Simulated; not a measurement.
# Ti4Sb4, LDA: a self-consistent calculation at fixed positions

Program: an electronic-structure code (development build), plane waves with its own PAW datasets. The cell is a known structure type with other elements put in, at an estimated volume. It was generated, and needn't be a real material.

## Input

Lengths are in Å, energies in eV and positions fractional. Keys for the starting density, mixing and convergence are left out.

```yaml
crystal:
  lattice:
    - [6.10347781, 0.0, 0.0]
    - [0.0, 3.9472594, 0.0]
    - [0.0, 0.0, 6.46364775]
  atoms:
    - { symbol: Ti, position: [0.0053, 0.25, 0.1942] }
    - { symbol: Ti, position: [0.4947, 0.75, 0.6942] }
    - { symbol: Ti, position: [0.5053, 0.25, 0.3058] }
    - { symbol: Ti, position: [0.9947, 0.75, 0.8058] }
    - { symbol: Sb, position: [0.1949, 0.25, 0.5915] }
    - { symbol: Sb, position: [0.3051, 0.75, 0.0915] }
    - { symbol: Sb, position: [0.6949, 0.25, 0.9085] }
    - { symbol: Sb, position: [0.8051, 0.75, 0.4085] }
kpoints:
  mp_grid: { grid: [3, 5, 3], shift: [0.5, 0.0, 0.0] }
magnetization:
  spin_polarized: false
scf:
  occupations: { method: fermi_dirac }
hamiltonian:
  pseudopotentials: { kind: paw }
  xc: lda
basis:
  ecutwfc: 420
```

## Result

- Free energy: -35148.3630 eV per cell, -4393.5454 eV per atom (its zero depends on the PAW datasets)
- Energy extrapolated to zero smearing: -35148.2224 eV per cell
- Valence electrons: 108
- k-points at the start of the run: 12
- Spin: not polarised

Electrons near each atom are the smooth valence density's integral over a sphere (radii in Å: Ti 1.40, Sb 1.40). The spheres may overlap, only waves up to 11 Å⁻¹ are summed, and the values aren't ionic charges.

| Atom | Electrons |
|---|---|
| Ti 1 | 11.07 |
| Ti 2 | 11.07 |
| Ti 3 | 11.07 |
| Ti 4 | 11.07 |
| Sb 5 | 13.46 |
| Sb 6 | 13.46 |
| Sb 7 | 13.46 |
| Sb 8 | 13.46 |

Long-wave Fourier components of the smooth valence density, as its integral over the cell times exp(-iG·r), in electrons:

| h k l | d, Å | Re | Im |
|---|---|---|---|
| 1 0 1 | 4.438 | -0.24 | 0.00 |
| 1 0 -1 | 4.438 | -0.24 | 0.00 |
| 0 1 1 | 3.369 | -8.81 | 0.00 |
| 0 1 -1 | 3.369 | 8.81 | 0.00 |
| 0 0 2 | 3.232 | -8.23 | 0.00 |
| 2 0 0 | 3.052 | 1.43 | 0.00 |
| 1 1 1 | 2.949 | 27.4 | 0.00 |
| 1 1 -1 | 2.949 | 27.4 | 0.00 |
| 1 -1 1 | 2.949 | -27.4 | 0.00 |
| 1 -1 -1 | 2.949 | -27.4 | 0.00 |
| 1 0 2 | 2.856 | -29.9 | 0.00 |
| 1 0 -2 | 2.856 | 29.9 | 0.00 |
| 2 0 1 | 2.760 | 9.89 | 0.00 |
| 2 0 -1 | 2.760 | -9.89 | 0.00 |

This state isn't known to be the ground state.
